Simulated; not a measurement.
# Os2Ti2, r2SCAN: a self-consistent calculation at fixed positions

Program: an electronic-structure code (development build), plane waves with its own PAW datasets. The cell is a slab in vacuum. It was generated, and needn't be a real material.

## Input

Lengths are in Å, energies in eV and positions fractional. Keys for the starting density, mixing and convergence are left out.

```yaml
crystal:
  lattice:
    - [2.962411, 0.0, 0.0]
    - [-0.008278, 3.010672, 0.0]
    - [0.0, 0.0, 22.27523819]
  atoms:
    - { symbol: Os, position: [0.07103, 0.102004, 0.38158964] }
    - { symbol: Os, position: [0.890851, 0.972253, 0.52664572] }
    - { symbol: Ti, position: [0.440156, 0.587032, 0.45659542] }
    - { symbol: Ti, position: [0.373714, 0.543522, 0.61841037] }
kpoints:
  mp_grid: { grid: [6, 6, 1], shift: [0.5, 0.0, 0.0] }
magnetization:
  spin_polarized: false
scf:
  occupations: { method: fermi_dirac, width: 0.0504 }
  lower_state_search: "off"
hamiltonian:
  pseudopotentials: { kind: paw }
  xc: r2scan
efield:
  axis: 3
  dipole_correction: true
basis:
  ecutwfc: 500
```

## Result

- Free energy: -27801.0635 eV per cell, -6950.2659 eV per atom (its zero depends on the PAW datasets)
- Energy extrapolated to zero smearing: -27801.0394 eV per cell
- Valence electrons: 56
- k-points at the start of the run: 18
- Spin: not polarised

Electrons near each atom are the smooth valence density's integral over a sphere (radii in Å: Os 1.40, Ti 1.40). The spheres may overlap, only waves up to 11 Å⁻¹ are summed, and the values aren't ionic charges.

| Atom | Electrons |
|---|---|
| Os 1 | 14.69 |
| Os 2 | 14.93 |
| Ti 3 | 11.53 |
| Ti 4 | 10.59 |

Long-wave Fourier components of the smooth valence density, as its integral over the cell times exp(-iG·r), in electrons:

| h k l | d, Å | Re | Im |
|---|---|---|---|
| 0 0 1 | 22.275 | -47.4 | -3.25 |
| 0 0 2 | 11.138 | 26.5 | 4.76 |
| 0 0 3 | 7.425 | -4.68 | -3.84 |
| 0 0 4 | 5.569 | -7.94 | 1.17 |
| 0 0 5 | 4.455 | 8.04 | 1.63 |
| 0 0 6 | 3.712 | 0.24 | -3.25 |
| 0 0 7 | 3.182 | -9.19 | 3.48 |
| 0 1 0 | 3.011 | 3.14 | 2.02 |
| 0 1 1 | 2.983 | -7.20 | -8.96 |
| 0 1 -1 | 2.983 | 1.05 | 3.48 |
| 1 0 0 | 2.962 | 3.36 | -5.84 |
| 1 0 1 | 2.937 | -3.53 | -2.22 |
| 1 0 -1 | 2.937 | -1.74 | 9.25 |
| 0 1 2 | 2.906 | 8.64 | 11.9 |

This state isn't known to be the ground state.
